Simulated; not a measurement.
# I4O8Sr3Bi4, r2SCAN: a self-consistent calculation at fixed positions

Program: an electronic-structure code (development build), plane waves with its own PAW datasets. The cell is a crystal's, with a point defect. It was generated, and needn't be a real material.

## Input

Lengths are in Å, energies in eV and positions fractional. Keys for the starting density, mixing and convergence are left out.

```yaml
crystal:
  lattice:
    - [6.089271, 0.039446, 0.043934]
    - [2.999178, -6.929536, 0.086126]
    - [-0.085833, 0.10877, -11.802883]
  atoms:
    - { symbol: I, position: [0.739412, 0.519659, 0.368474] }
    - { symbol: I, position: [0.743052, 0.514597, 0.876024] }
    - { symbol: I, position: [0.252731, 0.48061, 0.127837] }
    - { symbol: I, position: [0.264174, 0.484774, 0.623157] }
    - { symbol: O, position: [0.241745, 0.00083, 0.996601] }
    - { symbol: O, position: [0.244162, 0.999069, 0.504441] }
    - { symbol: O, position: [0.754099, 0.992171, 0.254177] }
    - { symbol: O, position: [0.746657, 0.001106, 0.749944] }
    - { symbol: O, position: [0.757559, 0.99956, 0.993026] }
    - { symbol: O, position: [0.766709, 0.998903, 0.503537] }
    - { symbol: O, position: [0.244496, 0.009966, 0.249657] }
    - { symbol: O, position: [0.247329, 0.000685, 0.752348] }
    - { symbol: Sr, position: [0.394649, 0.194905, 0.872069] }
    - { symbol: Sr, position: [0.599069, 0.799077, 0.124138] }
    - { symbol: Sr, position: [0.591823, 0.81365, 0.626503] }
    - { symbol: Bi, position: [0.076733, 0.849676, 0.369118] }
    - { symbol: Bi, position: [0.080312, 0.848811, 0.876644] }
    - { symbol: Bi, position: [0.927623, 0.150794, 0.124421] }
    - { symbol: Bi, position: [0.932828, 0.149334, 0.630453] }
kpoints:
  mp_grid: { grid: [3, 3, 2], shift: [0.5, 0.0, 0.5] }
magnetization:
  spin_polarized: false
scf:
  occupations: { method: gaussian, width: 0.024 }
  lower_state_search: "off"
hamiltonian:
  pseudopotentials: { kind: paw }
  xc: r2scan
total_charge: 1
basis:
  ecutwfc: 500
```

## Result

- Free energy: -94982.5059 eV per cell, -4999.0793 eV per atom (its zero depends on the PAW datasets)
- Energy extrapolated to zero smearing: -94982.4975 eV per cell
- Valence electrons: 205
- k-points at the start of the run: 9
- Spin: not polarised

Electrons near each atom are the smooth valence density's integral over a sphere (radii in Å: I 1.40, O 0.95, Sr 1.40, Bi 1.40). The spheres may overlap, only waves up to 11 Å⁻¹ are summed, and the values aren't ionic charges.

| Atom | Electrons |
|---|---|
| I 1 | 15.00 |
| I 2 | 15.08 |
| I 3 | 15.03 |
| I 4 | 15.02 |
| O 5 | 5.61 |
| O 6 | 5.48 |
| O 7 | 5.48 |
| O 8 | 5.58 |
| O 9 | 5.58 |
| O 10 | 5.47 |
| O 11 | 5.48 |
| O 12 | 5.62 |
| Sr 13 | 8.02 |
| Sr 14 | 7.98 |
| Sr 15 | 8.02 |
| Bi 16 | 12.49 |
| Bi 17 | 12.56 |
| Bi 18 | 12.50 |
| Bi 19 | 12.54 |

Long-wave Fourier components of the smooth valence density, as its integral over the cell times exp(-iG·r), in electrons:

| h k l | d, Å | Re | Im |
|---|---|---|---|
| 0 0 1 | 11.800 | 7.52 | 6.47 |
| 0 1 0 | 6.948 | 24.4 | 7.50 |
| 0 1 -1 | 6.037 | -4.36 | -9.09 |
| 0 1 1 | 5.939 | 7.27 | -1.47 |
| 0 0 2 | 5.900 | -2.97 | -7.00 |
| 1 0 0 | 5.604 | 22.4 | 2.64 |
| 1 1 0 | 5.550 | 21.1 | -5.72 |
| 1 0 -1 | 5.074 | -6.03 | 2.76 |
| 1 1 -1 | 5.063 | -1.84 | 4.55 |
| 1 0 1 | 5.050 | 0.74 | -7.16 |
| 1 1 1 | 4.982 | -6.92 | -1.75 |
| 0 1 -2 | 4.539 | 21.8 | 2.14 |
| 0 1 2 | 4.457 | -21.2 | -1.43 |
| 1 1 -2 | 4.085 | -19.9 | -4.66 |

This state isn't known to be the ground state.
